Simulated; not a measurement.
# Ir4C8Ce4, PBE: a self-consistent calculation at fixed positions

Program: an electronic-structure code (development build), plane waves with its own PAW datasets. The cell is a known structure type with other elements put in, at an estimated volume. It was generated, and needn't be a real material.

## Input

Lengths are in Å, energies in eV and positions fractional. Keys for the starting density, mixing and convergence are left out.

```yaml
crystal:
  lattice:
    - [3.896104, 0.0, 0.0]
    - [0.0, 3.896104, 0.0]
    - [0.0, 0.0, 15.149585]
  atoms:
    - { symbol: Ir, position: [0.148, 0.1533, 0.594] }
    - { symbol: Ir, position: [0.8467, 0.148, 0.344] }
    - { symbol: Ir, position: [0.852, 0.8467, 0.094] }
    - { symbol: Ir, position: [0.1533, 0.852, 0.844] }
    - { symbol: C, position: [0.145, 0.165, 0.4605] }
    - { symbol: C, position: [0.835, 0.145, 0.2105] }
    - { symbol: C, position: [0.855, 0.835, 0.9605] }
    - { symbol: C, position: [0.165, 0.855, 0.7105] }
    - { symbol: C, position: [0.15, 0.647, 0.637] }
    - { symbol: C, position: [0.353, 0.15, 0.387] }
    - { symbol: C, position: [0.85, 0.353, 0.137] }
    - { symbol: C, position: [0.647, 0.85, 0.887] }
    - { symbol: Ce, position: [0.3485, 0.3517, 0.0] }
    - { symbol: Ce, position: [0.6483, 0.3485, 0.75] }
    - { symbol: Ce, position: [0.6515, 0.6483, 0.5] }
    - { symbol: Ce, position: [0.3517, 0.6515, 0.25] }
kpoints:
  mp_grid: { grid: [5, 5, 2], shift: [0.5, 0.5, 0.5] }
magnetization:
  spin_polarized: false
scf:
  occupations: { method: methfessel_paxton, width: 0.0248 }
  lower_state_search: "off"
hamiltonian:
  pseudopotentials: { kind: paw }
  xc: pbe
basis:
  ecutwfc: 420
```

## Result

- Free energy: -76055.1708 eV per cell, -4753.4482 eV per atom (its zero depends on the PAW datasets)
- Energy extrapolated to zero smearing: -76055.1707 eV per cell
- Valence electrons: 148
- k-points at the start of the run: 7
- Spin: not polarised

Electrons near each atom are the smooth valence density's integral over a sphere (radii in Å: Ir 1.40, C 1.06, Ce 1.40). The spheres may overlap, only waves up to 11 Å⁻¹ are summed, and the values aren't ionic charges.

| Atom | Electrons |
|---|---|
| Ir 1 | 16.51 |
| Ir 2 | 16.51 |
| Ir 3 | 16.51 |
| Ir 4 | 16.51 |
| C 5 | 4.31 |
| C 6 | 4.31 |
| C 7 | 4.31 |
| C 8 | 4.31 |
| C 9 | 4.31 |
| C 10 | 4.31 |
| C 11 | 4.31 |
| C 12 | 4.31 |
| Ce 13 | 9.37 |
| Ce 14 | 9.37 |
| Ce 15 | 9.37 |
| Ce 16 | 9.37 |

Long-wave Fourier components of the smooth valence density, as its integral over the cell times exp(-iG·r), in electrons:

| h k l | d, Å | Re | Im |
|---|---|---|---|
| 0 1 0 | 3.896 | 19.5 | 0.00 |
| 1 0 0 | 3.896 | 19.5 | 0.00 |
| 0 0 4 | 3.787 | -13.4 | -21.2 |
| 0 1 1 | 3.773 | -6.52 | 21.2 |
| 0 1 -1 | 3.773 | 6.52 | 21.2 |
| 1 0 1 | 3.773 | 21.2 | 6.52 |
| 1 0 -1 | 3.773 | -21.2 | 6.52 |
| 0 1 2 | 3.465 | 0.05 | 6.57 |
| 0 1 -2 | 3.465 | 0.05 | -6.57 |
| 1 0 2 | 3.465 | -0.05 | -6.57 |
| 1 0 -2 | 3.465 | -0.05 | 6.57 |
| 0 1 3 | 3.085 | 0.17 | -20.3 |
| 0 1 -3 | 3.085 | -0.17 | -20.3 |
| 1 0 3 | 3.085 | 20.3 | 0.17 |

This state isn't known to be the ground state.
